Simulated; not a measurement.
# Tl2Au2P2Se6, PBE: a self-consistent calculation at fixed positions

Program: an electronic-structure code (development build), plane waves with its own PAW datasets. The cell is strained, with displaced atoms. It was generated, and needn't be a real material.

## Input

Lengths are in Å, energies in eV and positions fractional. Keys for the starting density, mixing and convergence are left out.

```yaml
crystal:
  lattice:
    - [5.762162, 3.659331, -0.009643]
    - [5.665885, -3.494918, -0.063642]
    - [-1.813241, -3.657338, -6.939189]
  atoms:
    - { symbol: Tl, position: [0.051426, 0.30491, 0.759942] }
    - { symbol: Tl, position: [0.968635, 0.699272, 0.241057] }
    - { symbol: Au, position: [0.237633, 0.754697, 0.996402] }
    - { symbol: Au, position: [0.749172, 0.2549, 0.0075] }
    - { symbol: P, position: [0.376318, 0.036233, 0.352477] }
    - { symbol: P, position: [0.624303, 0.97017, 0.644199] }
    - { symbol: Se, position: [0.418021, 0.240701, 0.18679] }
    - { symbol: Se, position: [0.572879, 0.760785, 0.814962] }
    - { symbol: Se, position: [0.018572, 0.793258, 0.674329] }
    - { symbol: Se, position: [0.503316, 0.687229, 0.324365] }
    - { symbol: Se, position: [0.0037, 0.182892, 0.329827] }
    - { symbol: Se, position: [0.470287, 0.326085, 0.673701] }
kpoints:
  mp_grid: { grid: [4, 3, 3], shift: [0.0, 0.0, 0.5] }
magnetization:
  spin_polarized: false
scf:
  occupations: { method: fermi_dirac }
  lower_state_search: "off"
hamiltonian:
  pseudopotentials: { kind: paw }
  xc: pbe
basis:
  ecutwfc: 420
```

## Result

- Free energy: -83513.7940 eV per cell, -6959.4828 eV per atom (its zero depends on the PAW datasets)
- Energy extrapolated to zero smearing: -83513.7910 eV per cell
- Valence electrons: 170
- k-points at the start of the run: 19
- Spin: not polarised

Electrons near each atom are the smooth valence density's integral over a sphere (radii in Å: Tl 1.40, Au 1.40, P 1.39, Se 1.40). The spheres may overlap, only waves up to 11 Å⁻¹ are summed, and the values aren't ionic charges.

| Atom | Electrons |
|---|---|
| Tl 1 | 11.18 |
| Tl 2 | 11.15 |
| Au 3 | 18.04 |
| Au 4 | 18.00 |
| P 5 | 5.55 |
| P 6 | 5.23 |
| Se 7 | 15.23 |
| Se 8 | 15.11 |
| Se 9 | 15.21 |
| Se 10 | 15.30 |
| Se 11 | 15.31 |
| Se 12 | 15.21 |

Long-wave Fourier components of the smooth valence density, as its integral over the cell times exp(-iG·r), in electrons:

| h k l | d, Å | Re | Im |
|---|---|---|---|
| 0 0 1 | 6.923 | 15.1 | -0.45 |
| 1 0 -1 | 5.886 | 1.36 | 1.88 |
| 0 1 0 | 5.710 | -0.29 | 1.16 |
| 1 1 0 | 5.544 | 20.0 | 1.42 |
| 1 0 0 | 5.287 | -8.37 | -6.11 |
| 0 1 1 | 5.248 | -11.9 | -2.64 |
| 1 1 -1 | 4.948 | 29.4 | 1.98 |
| 1 0 -2 | 3.962 | 6.65 | 3.68 |
| 1 1 1 | 3.894 | 7.17 | -1.80 |
| 0 1 -1 | 3.870 | 7.03 | 2.43 |
| 1 -1 -1 | 3.576 | -29.3 | -1.76 |
| 0 0 2 | 3.461 | -34.1 | -0.18 |
| 0 1 2 | 3.457 | -10.9 | 1.29 |
| 1 0 1 | 3.442 | -9.29 | 1.32 |

This state isn't known to be the ground state.
